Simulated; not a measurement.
# Pb2Br2O2H2, PBE: a self-consistent calculation at fixed positions

Program: an electronic-structure code (development build), plane waves with its own PAW datasets. The cell is a known structure type with other elements put in, then strained and with its atoms displaced. It was generated, and needn't be a real material.

## Input

Lengths are in Å, energies in eV and positions fractional. Keys for the starting density, mixing and convergence are left out.

```yaml
crystal:
  lattice:
    - [-0.042263, 4.192762, -0.056865]
    - [5.712894, -2.153694, 0.056091]
    - [-2.276956, 2.210051, -6.779398]
  atoms:
    - { symbol: Pb, position: [0.179336, 0.107816, 0.760845] }
    - { symbol: Pb, position: [0.821847, 0.895736, 0.244251] }
    - { symbol: Br, position: [0.429709, 0.677338, 0.804595] }
    - { symbol: Br, position: [0.548401, 0.320447, 0.193382] }
    - { symbol: O, position: [0.204228, 0.804419, 0.400324] }
    - { symbol: O, position: [0.797407, 0.197106, 0.587101] }
    - { symbol: H, position: [0.092107, 0.614626, 0.405262] }
    - { symbol: H, position: [0.898094, 0.3757, 0.589008] }
kpoints:
  mp_grid: { grid: [5, 4, 3], shift: [0.5, 0.0, 0.0] }
magnetization:
  spin_polarized: false
scf:
  occupations: { method: fermi_dirac }
  lower_state_search: "off"
hamiltonian:
  pseudopotentials: { kind: paw }
  xc: pbe
basis:
  ecutwfc: 420
```

## Result

- Free energy: -30548.8738 eV per cell, -3818.6092 eV per atom (its zero depends on the PAW datasets)
- Energy extrapolated to zero smearing: -30548.8738 eV per cell
- Valence electrons: 56
- k-points at the start of the run: 31
- Spin: not polarised

Electrons near each atom are the smooth valence density's integral over a sphere (radii in Å: Pb 1.40, Br 1.40, O 0.95, H 0.66). The spheres may overlap, only waves up to 11 Å⁻¹ are summed, and the values aren't ionic charges.

| Atom | Electrons |
|---|---|
| Pb 1 | 11.74 |
| Pb 2 | 11.77 |
| Br 3 | 6.05 |
| Br 4 | 6.05 |
| O 5 | 5.66 |
| O 6 | 5.73 |
| H 7 | 0.78 |
| H 8 | 0.94 |

Long-wave Fourier components of the smooth valence density, as its integral over the cell times exp(-iG·r), in electrons:

| h k l | d, Å | Re | Im |
|---|---|---|---|
| 0 0 1 | 6.738 | -5.61 | -0.41 |
| 0 1 0 | 5.389 | 15.2 | -0.27 |
| 0 1 -1 | 5.079 | -13.5 | 0.36 |
| 1 -1 1 | 3.916 | 5.84 | -0.46 |
| 1 0 0 | 3.834 | 4.21 | -0.53 |
| 0 1 1 | 3.672 | 7.54 | -0.26 |
| 1 0 1 | 3.652 | 7.56 | -0.63 |
| 1 -1 0 | 3.628 | 7.14 | 0.16 |
| 0 1 -2 | 3.387 | 2.35 | -1.14 |
| 0 0 2 | 3.369 | -17.6 | 0.73 |
| 1 -1 2 | 3.186 | -15.9 | 0.15 |
| 1 0 -1 | 3.084 | -15.0 | -0.54 |
| 1 -2 1 | 2.837 | 10.4 | 0.62 |
| 0 2 -1 | 2.836 | -15.2 | -0.04 |

This state isn't known to be the ground state.
